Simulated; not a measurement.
# Sb2Na2Ti2O, r2SCAN +U: a self-consistent calculation at fixed positions

Program: an electronic-structure code (development build), plane waves with its own PAW datasets. The cell is strained, with displaced atoms. It was generated, and needn't be a real material.

## Input

Lengths are in Å, energies in eV and positions fractional. Keys for the starting density, mixing and convergence are left out.

```yaml
crystal:
  lattice:
    - [-0.016558, 4.100681, -0.018377]
    - [4.102871, -0.016558, 0.035818]
    - [1.971748, 2.078699, -8.454026]
  atoms:
    - { symbol: Sb, position: [0.11887, 0.159095, 0.758558] }
    - { symbol: Sb, position: [0.850804, 0.935306, 0.224201] }
    - { symbol: Na, position: [0.380648, 0.266896, 0.386704] }
    - { symbol: Na, position: [0.6853, 0.710524, 0.626251] }
    - { symbol: Ti, position: [0.540896, 0.046442, 0.997932], spin: 1.0 }
    - { symbol: Ti, position: [0.037614, 0.462395, 0.001389], spin: 1.0 }
    - { symbol: O, position: [0.460071, 0.521693, 0.016484] }
kpoints:
  mp_grid: { grid: [5, 5, 2], shift: [0.0, 0.5, 0.5] }
magnetization:
  spin_polarized: true
  magnetic_field: 3.67
scf:
  occupations: { method: fermi_dirac }
hamiltonian:
  pseudopotentials: { kind: paw }
  xc: r2scan
  hubbard:
    projectors: all-electron-ortho-atomic
    sites: [{ species: Ti, l: d, u_eff: 3.87 }]
basis:
  ecutwfc: 500
```

## Result

- Free energy: -21551.3149 eV per cell, -3078.7593 eV per atom (its zero depends on the PAW datasets)
- Energy extrapolated to zero smearing: -21551.3022 eV per cell
- Valence electrons: 78
- k-points at the start of the run: 25
- Spin: collinear
- Total spin moment of the cell: about 2.0 μB

Electrons near each atom are the smooth valence density's integral over a sphere (radii in Å: Sb 1.40, Na 1.40, Ti 1.40, O 0.95). The spheres may overlap, only waves up to 11 Å⁻¹ are summed, and the values aren't ionic charges. The spin moments are the program's own, from other spheres that don't overlap.

| Atom | Electrons | Spin moment, μB |
|---|---|---|
| Sb 1 | 13.37 | -0.11 |
| Sb 2 | 13.45 | -0.10 |
| Na 3 | 8.33 | -0.01 |
| Na 4 | 8.28 | -0.01 |
| Ti 5 | 11.14 | 0.88 |
| Ti 6 | 11.49 | 0.65 |
| O 7 | 5.86 | -0.06 |

Long-wave Fourier components of the smooth valence density, as its integral over the cell times exp(-iG·r), in electrons:

| h k l | d, Å | Re | Im |
|---|---|---|---|
| 0 0 1 | 8.462 | 18.5 | 0.10 |
| 0 0 2 | 4.231 | 1.95 | -3.50 |
| 0 1 0 | 4.003 | 8.34 | -9.06 |
| 1 0 1 | 3.993 | 10.7 | 2.39 |
| 1 0 0 | 3.977 | 1.40 | 2.03 |
| 0 1 1 | 3.971 | 2.41 | -7.32 |
| 0 1 -1 | 3.345 | -4.07 | 0.82 |
| 1 0 2 | 3.331 | -3.76 | -5.40 |
| 1 0 -1 | 3.303 | -3.96 | -4.13 |
| 0 1 2 | 3.291 | -2.63 | -0.15 |
| 1 -1 0 | 2.912 | 18.1 | 8.09 |
| 1 1 1 | 2.889 | 21.2 | -1.08 |
| 0 0 3 | 2.821 | 20.8 | -3.14 |
| 1 -1 1 | 2.769 | -16.7 | 9.69 |

This state isn't known to be the ground state.
